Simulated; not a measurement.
# RuLuBa2O6, r2SCAN: a self-consistent calculation at fixed positions

Program: an electronic-structure code (development build), plane waves with its own PAW datasets. The cell is a known structure type with other elements put in, at an estimated volume. It was generated, and needn't be a real material.

## Input

Lengths are in Å, energies in eV and positions fractional. Keys for the starting density, mixing and convergence are left out.

```yaml
crystal:
  lattice:
    - [0.0, 4.13840575, 4.13840575]
    - [4.13840575, 0.0, 4.13840575]
    - [4.13840575, 4.13840575, 0.0]
  atoms:
    - { symbol: Ru, position: [0.0, 0.0, 0.0], spin: 3.0 }
    - { symbol: Lu, position: [0.5, 0.5, 0.5] }
    - { symbol: Ba, position: [0.25, 0.25, 0.25] }
    - { symbol: Ba, position: [0.75, 0.75, 0.75] }
    - { symbol: O, position: [0.765802839, 0.234197161, 0.234197161] }
    - { symbol: O, position: [0.234197161, 0.765802839, 0.765802839] }
    - { symbol: O, position: [0.234197161, 0.765802839, 0.234197161] }
    - { symbol: O, position: [0.765802839, 0.234197161, 0.765802839] }
    - { symbol: O, position: [0.234197161, 0.234197161, 0.765802839] }
    - { symbol: O, position: [0.765802839, 0.765802839, 0.234197161] }
kpoints:
  mp_grid: { grid: [4, 4, 4], shift: [0.0, 0.0, 0.0] }
magnetization:
  spin_polarized: true
scf:
  occupations: { method: fermi_dirac }
hamiltonian:
  pseudopotentials: { kind: paw }
  xc: r2scan
basis:
  ecutwfc: 500
```

## Result

- Free energy: -35986.7599 eV per cell, -3598.6760 eV per atom (its zero depends on the PAW datasets)
- Energy extrapolated to zero smearing: -35986.7577 eV per cell
- Valence electrons: 97
- k-points at the start of the run: 8
- Spin: collinear
- Total spin moment of the cell: about 3.0 μB

Electrons near each atom are the smooth valence density's integral over a sphere (radii in Å: Ru 1.40, Lu 1.40, Ba 1.40, O 0.95). The spheres may overlap, only waves up to 11 Å⁻¹ are summed, and the values aren't ionic charges. The spin moments are the program's own, from other spheres that don't overlap.

| Atom | Electrons | Spin moment, μB |
|---|---|---|
| Ru 1 | 15.95 | 1.56 |
| Lu 2 | 23.19 | 0.01 |
| Ba 3 | 7.37 | 0.01 |
| Ba 4 | 7.37 | 0.01 |
| O 5 | 5.74 | 0.12 |
| O 6 | 5.74 | 0.12 |
| O 7 | 5.74 | 0.12 |
| O 8 | 5.74 | 0.12 |
| O 9 | 5.74 | 0.12 |
| O 10 | 5.74 | 0.12 |

Long-wave Fourier components of the smooth valence density, as its integral over the cell times exp(-iG·r), in electrons:

| h k l | d, Å | Re | Im |
|---|---|---|---|
| 0 0 1 | 4.779 | -5.15 | 0.00 |
| 0 1 0 | 4.779 | -5.15 | 0.00 |
| 1 0 0 | 4.779 | -5.15 | 0.00 |
| 1 1 1 | 4.779 | -5.15 | 0.00 |
| 0 1 1 | 4.138 | 31.6 | 0.00 |
| 1 0 1 | 4.138 | 31.6 | 0.00 |
| 1 1 0 | 4.138 | 31.6 | 0.00 |
| 0 1 -1 | 2.926 | 24.0 | 0.00 |
| 1 0 -1 | 2.926 | 24.0 | 0.00 |
| 1 1 2 | 2.926 | 24.0 | 0.00 |
| 1 2 1 | 2.926 | 24.0 | 0.00 |
| 1 -1 0 | 2.926 | 24.0 | 0.00 |
| 2 1 1 | 2.926 | 24.0 | 0.00 |
| 0 1 2 | 2.496 | -8.27 | 0.00 |

This state isn't known to be the ground state.
